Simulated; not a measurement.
# CoF2B2Ga, r2SCAN with spin-orbit coupling: a self-consistent calculation at fixed positions

Program: an electronic-structure code (development build), plane waves with its own PAW datasets. The cell is a crystal's, with a point defect. It was generated, and needn't be a real material.

## Input

Lengths are in Å, energies in eV and positions fractional. Keys for the starting density, mixing and convergence are left out.

```yaml
crystal:
  lattice:
    - [-0.028606, 0.151414, 3.389163]
    - [3.562342, -2.142841, 1.553971]
    - [3.710872, 2.328743, -1.617675]
  atoms:
    - { symbol: Co, position: [0.94326, 0.030536, 0.959139] }
    - { symbol: F, position: [0.477149, 0.662267, 0.73277] }
    - { symbol: F, position: [0.462435, 0.330454, 0.255778] }
    - { symbol: B, position: [0.839871, 0.705901, 0.351185] }
    - { symbol: B, position: [0.159651, 0.386389, 0.641361] }
    - { symbol: Ga, position: [0.659483, 0.999834, 0.553976] }
kpoints:
  mp_grid: { grid: [6, 5, 5], shift: [0.5, 0.5, 0.5] }
magnetization:
  noncollinear: true
  spin_orbit: true
scf:
  occupations: { method: cold, width: 0.0449 }
hamiltonian:
  pseudopotentials: { kind: paw_fr }
  xc: r2scan
basis:
  ecutwfc: 500
```

## Result

- Free energy: -10837.8610 eV per cell, -1806.3102 eV per atom (its zero depends on the PAW datasets)
- Energy extrapolated to zero smearing: -10837.8611 eV per cell
- Valence electrons: 50
- k-points at the start of the run: 75
- Spin: spinor wavefunctions, with every site's spin moment under 0.01 μB

Electrons near each atom are the smooth valence density's integral over a sphere (radii in Å: Co 1.39, F 0.96, B 1.15, Ga 1.40). The spheres may overlap, only waves up to 11 Å⁻¹ are summed, and the values aren't ionic charges.

| Atom | Electrons |
|---|---|
| Co 1 | 17.03 |
| F 2 | 6.76 |
| F 3 | 7.05 |
| B 4 | 3.32 |
| B 5 | 3.15 |
| Ga 6 | 15.57 |

Long-wave Fourier components of the smooth valence density, as its integral over the cell times exp(-iG·r), in electrons:

| h k l | d, Å | Re | Im |
|---|---|---|---|
| 0 0 1 | 3.985 | 0.79 | 6.97 |
| 0 1 0 | 3.799 | 15.9 | -2.16 |
| 0 1 1 | 3.632 | -1.85 | 2.84 |
| 1 0 -1 | 3.087 | 18.4 | -4.21 |
| 1 1 0 | 3.039 | 9.71 | 11.8 |
| 1 0 0 | 2.852 | -2.21 | 9.97 |
| 1 1 -1 | 2.611 | 10.4 | -8.32 |
| 0 1 -1 | 2.302 | 10.3 | -7.50 |
| 1 1 1 | 2.260 | 20.0 | -1.35 |
| 1 -1 -1 | 2.227 | 23.7 | -0.56 |
| 0 1 2 | 2.191 | 19.7 | -0.48 |
| 1 0 -2 | 2.168 | 12.6 | 1.67 |
| 0 2 1 | 2.098 | 10.5 | 1.99 |
| 1 2 0 | 2.075 | 11.0 | 6.53 |

A later search on this cell and these settings reached a lower state, so the state above isn't the ground state.
